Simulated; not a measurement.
# H4IO6, PBE with spin-orbit coupling: a self-consistent calculation at fixed positions

Program: an electronic-structure code (development build), plane waves with its own PAW datasets. The cell is a known structure type with other elements put in, then strained and with its atoms displaced. It was generated, and needn't be a real material.

## Input

Lengths are in Å, energies in eV and positions fractional. Keys for the starting density, mixing and convergence are left out.

```yaml
crystal:
  lattice:
    - [4.747649, 0.01071, 0.093002]
    - [2.321156, 4.443097, -0.149577]
    - [1.400836, 1.624963, 4.826108]
  atoms:
    - { symbol: H, position: [0.009036, 0.993344, 0.002116] }
    - { symbol: I, position: [0.52396, 0.522278, 0.481776] }
    - { symbol: O, position: [0.78014, 0.426925, 0.734757] }
    - { symbol: O, position: [0.544618, 0.884724, 0.318097] }
    - { symbol: O, position: [0.503648, 0.128613, 0.66771] }
    - { symbol: H, position: [0.692765, 0.128564, 0.700072] }
    - { symbol: O, position: [0.270125, 0.580888, 0.243922] }
    - { symbol: O, position: [0.86823, 0.342976, 0.272656] }
    - { symbol: H, position: [0.938744, 0.271602, 0.443924] }
    - { symbol: O, position: [0.179702, 0.668563, 0.69872] }
    - { symbol: H, position: [0.209313, 0.552276, 0.884279] }
kpoints:
  mp_grid: { grid: [4, 4, 4], shift: [0.0, 0.0, 0.5] }
magnetization:
  noncollinear: true
  spin_orbit: true
scf:
  occupations: { method: fermi_dirac }
hamiltonian:
  pseudopotentials: { kind: paw_fr }
  xc: pbe
basis:
  ecutwfc: 420
```

## Result

- Free energy: -10964.9822 eV per cell, -996.8166 eV per atom (its zero depends on the PAW datasets)
- Energy extrapolated to zero smearing: -10964.9044 eV per cell
- Valence electrons: 57
- k-points at the start of the run: 32
- Spin: spinor wavefunctions, with every site's spin moment under 0.01 μB

Electrons near each atom are the smooth valence density's integral over a sphere (radii in Å: H 0.66, I 1.40, O 0.95). The spheres may overlap, only waves up to 11 Å⁻¹ are summed, and the values aren't ionic charges.

| Atom | Electrons |
|---|---|
| H 1 | 0.30 |
| I 2 | 18.12 |
| O 3 | 5.66 |
| O 4 | 5.72 |
| O 5 | 5.88 |
| H 6 | 1.16 |
| O 7 | 5.62 |
| O 8 | 6.05 |
| H 9 | 1.21 |
| O 10 | 6.08 |
| H 11 | 1.08 |

Long-wave Fourier components of the smooth valence density, as its integral over the cell times exp(-iG·r), in electrons:

| h k l | d, Å | Re | Im |
|---|---|---|---|
| 0 0 1 | 4.864 | -20.4 | -1.08 |
| 0 1 0 | 4.267 | -19.0 | 0.93 |
| 1 0 0 | 4.166 | -15.0 | 2.74 |
| 1 1 0 | 3.859 | 12.7 | -2.81 |
| 1 1 1 | 3.805 | -14.7 | 3.23 |
| 0 1 1 | 3.769 | 12.3 | 0.41 |
| 1 0 1 | 3.403 | 13.1 | -1.66 |
| 1 0 -1 | 2.970 | 12.9 | -3.58 |
| 0 1 -1 | 2.840 | 5.34 | -1.60 |
| 1 1 -1 | 2.584 | -0.86 | 2.11 |
| 1 1 2 | 2.536 | 12.8 | -1.82 |
| 1 -1 0 | 2.516 | -8.59 | 2.57 |
| 1 2 1 | 2.487 | 0.73 | -0.98 |
| 0 0 2 | 2.432 | -10.4 | -0.38 |

A later search on this cell and these settings reached a state 4.4 meV per atom lower, so the state above isn't the ground state.
